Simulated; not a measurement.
# V8Zr4, r2SCAN: a self-consistent calculation at fixed positions

Program: an electronic-structure code (development build), plane waves with its own PAW datasets. The cell is a slab in vacuum. It was generated, and needn't be a real material.

## Input

Lengths are in Å, energies in eV and positions fractional. Keys for the starting density, mixing and convergence are left out.

```yaml
crystal:
  lattice:
    - [5.357476, 0.0, 0.0]
    - [-0.112157, 5.569934, 0.0]
    - [0.0, 0.0, 23.1501584]
  atoms:
    - { symbol: V, position: [0.82417, 0.428472, 0.39815853] }
    - { symbol: V, position: [0.35444, 0.883551, 0.55943701] }
    - { symbol: V, position: [0.060393, 0.174584, 0.48125306] }
    - { symbol: V, position: [0.563762, 0.621817, 0.63283189] }
    - { symbol: V, position: [0.05809, 0.665306, 0.48193076] }
    - { symbol: V, position: [0.587601, 0.115377, 0.63182088] }
    - { symbol: V, position: [0.343009, 0.415783, 0.397644] }
    - { symbol: V, position: [0.809648, 0.874228, 0.55873708] }
    - { symbol: Zr, position: [0.076156, 0.930755, 0.36716811] }
    - { symbol: Zr, position: [0.560943, 0.40898, 0.51585281] }
    - { symbol: Zr, position: [0.571817, 0.919099, 0.44106433] }
    - { symbol: Zr, position: [0.091301, 0.399377, 0.59693436] }
kpoints:
  mp_grid: { grid: [4, 3, 1], shift: [0.0, 0.0, 0.0] }
magnetization:
  spin_polarized: false
scf:
  occupations: { method: fermi_dirac }
  lower_state_search: "off"
hamiltonian:
  pseudopotentials: { kind: paw }
  xc: r2scan
efield:
  axis: 3
  dipole_correction: true
basis:
  ecutwfc: 500
```

## Result

- Free energy: -40105.9411 eV per cell, -3342.1618 eV per atom (its zero depends on the PAW datasets)
- Energy extrapolated to zero smearing: -40105.6097 eV per cell
- Valence electrons: 152
- k-points at the start of the run: 7
- Spin: not polarised

Electrons near each atom are the smooth valence density's integral over a sphere (radii in Å: V 1.40, Zr 1.40). The spheres may overlap, only waves up to 11 Å⁻¹ are summed, and the values aren't ionic charges.

| Atom | Electrons |
|---|---|
| V 1 | 11.98 |
| V 2 | 12.31 |
| V 3 | 12.09 |
| V 4 | 12.05 |
| V 5 | 12.17 |
| V 6 | 12.03 |
| V 7 | 11.93 |
| V 8 | 12.32 |
| Zr 9 | 9.86 |
| Zr 10 | 9.94 |
| Zr 11 | 9.90 |
| Zr 12 | 9.87 |

Long-wave Fourier components of the smooth valence density, as its integral over the cell times exp(-iG·r), in electrons:

| h k l | d, Å | Re | Im |
|---|---|---|---|
| 0 0 1 | 23.150 | -128 | 4.89 |
| 0 0 2 | 11.575 | 70.3 | -6.10 |
| 0 0 3 | 7.717 | -9.72 | 2.93 |
| 0 0 4 | 5.787 | -26.0 | 1.72 |
| 0 1 0 | 5.570 | -2.63 | 2.81 |
| 0 1 1 | 5.415 | -2.29 | 0.45 |
| 0 1 -1 | 5.415 | 5.76 | -6.79 |
| 1 0 0 | 5.356 | -3.85 | 2.47 |
| 1 0 1 | 5.218 | -6.89 | -17.4 |
| 1 0 -1 | 5.218 | 8.13 | 15.3 |
| 0 1 2 | 5.019 | 8.61 | -3.63 |
| 0 1 -2 | 5.019 | -6.94 | 11.8 |
| 1 0 2 | 4.861 | 16.3 | 19.1 |
| 1 0 -2 | 4.861 | -2.56 | -23.6 |

This state isn't known to be the ground state.
